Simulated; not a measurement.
# TlPr3, a composed functional: a self-consistent calculation at fixed positions

Program: an electronic-structure code (development build), plane waves with its own PAW datasets. The cell is strained, with displaced atoms. It was generated, and needn't be a real material.

## Input

Lengths are in Å, energies in eV and positions fractional. Keys for the starting density, mixing and convergence are left out.

```yaml
crystal:
  lattice:
    - [5.092088, -0.006236, 0.096096]
    - [-0.006236, 5.119038, 0.097009]
    - [0.096096, 0.097009, 5.326156]
  atoms:
    - { symbol: Tl, position: [0.032397, 0.048607, 0.027513] }
    - { symbol: Pr, position: [0.969678, 0.490393, 0.529201] }
    - { symbol: Pr, position: [0.50001, 0.003611, 0.487537] }
    - { symbol: Pr, position: [0.498789, 0.513046, 0.006708] }
kpoints:
  mp_grid: { grid: [4, 4, 4], shift: [0.5, 0.0, 0.0] }
magnetization:
  spin_polarized: false
scf:
  occupations: { method: gaussian, width: 0.0955 }
  lower_state_search: standard
hamiltonian:
  pseudopotentials: { kind: paw }
  xc: { exchange: r2scan, correlation: pbe }
basis:
  ecutwfc: 500
```

## Result

- Free energy: -32295.6455 eV per cell, -8073.9114 eV per atom (its zero depends on the PAW datasets)
- Energy extrapolated to zero smearing: -32295.5925 eV per cell
- Valence electrons: 52
- k-points at the start of the run: 32
- Spin: not polarised

Electrons near each atom are the smooth valence density's integral over a sphere (radii in Å: Tl 1.40, Pr 1.40). The spheres may overlap, only waves up to 11 Å⁻¹ are summed, and the values aren't ionic charges.

| Atom | Electrons |
|---|---|
| Tl 1 | 11.31 |
| Pr 2 | 10.40 |
| Pr 3 | 10.39 |
| Pr 4 | 10.38 |

Long-wave Fourier components of the smooth valence density, as its integral over the cell times exp(-iG·r), in electrons:

| h k l | d, Å | Re | Im |
|---|---|---|---|
| 0 0 1 | 5.321 | 0.94 | -1.21 |
| 0 1 0 | 5.116 | 0.53 | -3.14 |
| 1 0 0 | 5.090 | 0.57 | -0.38 |
| 0 1 1 | 3.759 | 0.45 | -4.36 |
| 1 0 1 | 3.748 | 0.77 | -2.39 |
| 0 1 -1 | 3.621 | 1.20 | 1.56 |
| 1 -1 0 | 3.615 | 1.42 | 0.39 |
| 1 0 -1 | 3.612 | 1.91 | -3.68 |
| 1 1 0 | 3.602 | 0.58 | -6.11 |
| 1 1 1 | 3.058 | 22.4 | -4.41 |
| 1 -1 -1 | 2.990 | 22.7 | 3.95 |
| 1 -1 1 | 2.990 | 23.2 | 0.04 |
| 1 1 -1 | 2.913 | 21.6 | -0.66 |
| 0 0 2 | 2.660 | 19.1 | -3.33 |

This state isn't known to be the ground state.
